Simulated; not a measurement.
# Ge2Ag2Gd2, PBE: a self-consistent calculation at fixed positions

Program: an electronic-structure code (development build), plane waves with its own PAW datasets. The cell is a known structure type with other elements put in, then strained and with its atoms displaced. It was generated, and needn't be a real material.

## Input

Lengths are in Å, energies in eV and positions fractional. Keys for the starting density, mixing and convergence are left out.

```yaml
crystal:
  lattice:
    - [2.230773, 3.866142, 0.000612]
    - [-2.230314, 3.865878, 0.00034]
    - [0.000471, 0.000952, 7.730982]
  atoms:
    - { symbol: Ge, position: [0.328985, 0.310651, 0.45459] }
    - { symbol: Ge, position: [0.646292, 0.702523, 0.950781] }
    - { symbol: Ag, position: [0.334593, 0.341165, 0.008998] }
    - { symbol: Ag, position: [0.695797, 0.647668, 0.497122] }
    - { symbol: Gd, position: [0.000135, 0.001953, 0.23314] }
    - { symbol: Gd, position: [0.006436, 0.018191, 0.756364] }
kpoints:
  mp_grid: { grid: [5, 5, 3], shift: [0.0, 0.0, 0.5] }
magnetization:
  spin_polarized: true
scf:
  occupations: { method: fermi_dirac }
hamiltonian:
  pseudopotentials: { kind: paw }
  xc: pbe
basis:
  ecutwfc: 420
```

## Result

- Free energy: -42438.9448 eV per cell, -7073.1575 eV per atom (its zero depends on the PAW datasets)
- Energy extrapolated to zero smearing: -42438.9079 eV per cell
- Valence electrons: 102
- k-points at the start of the run: 38
- Spin: collinear
- Total spin moment of the cell: about 14.0 μB

Electrons near each atom are the smooth valence density's integral over a sphere (radii in Å: Ge 1.40, Ag 1.40, Gd 1.40). The spheres may overlap, only waves up to 11 Å⁻¹ are summed, and the values aren't ionic charges. The spin moments are the program's own, from other spheres that don't overlap.

| Atom | Electrons | Spin moment, μB |
|---|---|---|
| Ge 1 | 13.03 | -0.03 |
| Ge 2 | 13.09 | -0.04 |
| Ag 3 | 18.26 | 0.00 |
| Ag 4 | 18.22 | 0.00 |
| Gd 5 | 15.67 | 6.93 |
| Gd 6 | 15.66 | 6.91 |

Long-wave Fourier components of the smooth valence density, as its integral over the cell times exp(-iG·r), in electrons:

| h k l | d, Å | Re | Im |
|---|---|---|---|
| 0 0 1 | 7.731 | 2.23 | -0.95 |
| 1 1 0 | 3.866 | -3.40 | -1.71 |
| 0 0 2 | 3.865 | 22.8 | 9.66 |
| 1 0 0 | 3.864 | 0.66 | -0.25 |
| 0 1 0 | 3.864 | 0.78 | -1.86 |
| 1 1 1 | 3.458 | 10.8 | 8.38 |
| 1 1 -1 | 3.457 | -3.28 | 7.49 |
| 1 0 1 | 3.457 | -7.11 | -8.23 |
| 0 1 1 | 3.456 | -1.80 | -3.16 |
| 0 1 -1 | 3.456 | 8.43 | -4.58 |
| 1 0 -1 | 3.456 | 3.19 | -8.21 |
| 1 1 2 | 2.734 | -37.5 | -5.05 |
| 1 0 2 | 2.733 | -38.1 | -5.74 |
| 1 1 -2 | 2.733 | -41.8 | 9.24 |

This state isn't known to be the ground state.
